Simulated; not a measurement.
# Pt4Yb2, PBE +U: a self-consistent calculation at fixed positions

Program: an electronic-structure code (development build), plane waves with its own PAW datasets. The cell matches entry 2310949 of the Crystallography Open Database, at 1.020 times its volume per atom.

## Input

Lengths are in Å, energies in eV and positions fractional. Keys for the starting density, mixing and convergence are left out.

```yaml
crystal:
  lattice:
    - [0.0, 3.71486353, 3.71486353]
    - [3.71486353, 0.0, 3.71486353]
    - [3.71486353, 3.71486353, 0.0]
  atoms:
    - { symbol: Pt, position: [0.625, 0.625, 0.625] }
    - { symbol: Pt, position: [0.125, 0.625, 0.625] }
    - { symbol: Pt, position: [0.625, 0.625, 0.125] }
    - { symbol: Pt, position: [0.625, 0.125, 0.625] }
    - { symbol: Yb, position: [0.0, 0.0, 0.0] }
    - { symbol: Yb, position: [0.25, 0.25, 0.25] }
kpoints:
  mp_grid: { grid: [4, 4, 4], shift: [0.0, 0.0, 0.0] }
magnetization:
  spin_polarized: true
scf:
  occupations: { method: gaussian, width: 0.1048 }
hamiltonian:
  pseudopotentials: { kind: paw }
  xc: pbe
  hubbard:
    projectors: all-electron-ortho-atomic
    sites: [{ species: Yb, l: f, u_eff: 5.85 }]
basis:
  ecutwfc: 420
```

## Result

- Free energy: -77686.3943 eV per cell, -12947.7324 eV per atom (its zero depends on the PAW datasets)
- Energy extrapolated to zero smearing: -77686.3864 eV per cell
- Valence electrons: 120
- k-points at the start of the run: 8
- Spin: collinear, with every site's spin moment under 0.01 μB

Electrons near each atom are the smooth valence density's integral over a sphere (radii in Å: Pt 1.40, Yb 1.40). The spheres may overlap, only waves up to 11 Å⁻¹ are summed, and the values aren't ionic charges.

| Atom | Electrons |
|---|---|
| Pt 1 | 17.32 |
| Pt 2 | 17.32 |
| Pt 3 | 17.32 |
| Pt 4 | 17.32 |
| Yb 5 | 22.30 |
| Yb 6 | 22.30 |

Long-wave Fourier components of the smooth valence density, as its integral over the cell times exp(-iG·r), in electrons:

| h k l | d, Å | Re | Im |
|---|---|---|---|
| 0 0 1 | 4.290 | -0.14 | 0.14 |
| 0 1 0 | 4.290 | -0.14 | 0.14 |
| 1 0 0 | 4.290 | -0.14 | 0.14 |
| 1 1 1 | 4.290 | -0.14 | -0.14 |
| 0 1 -1 | 2.627 | 30.2 | 0.00 |
| 1 0 -1 | 2.627 | 30.2 | 0.00 |
| 1 1 2 | 2.627 | 30.2 | 0.00 |
| 1 2 1 | 2.627 | 30.2 | 0.00 |
| 1 -1 0 | 2.627 | 30.2 | 0.00 |
| 2 1 1 | 2.627 | 30.2 | 0.00 |
| 0 1 2 | 2.240 | 24.3 | 24.3 |
| 0 2 1 | 2.240 | 24.3 | 24.3 |
| 1 0 2 | 2.240 | 24.3 | 24.3 |
| 1 1 -1 | 2.240 | 24.3 | -24.3 |

This state isn't known to be the ground state.
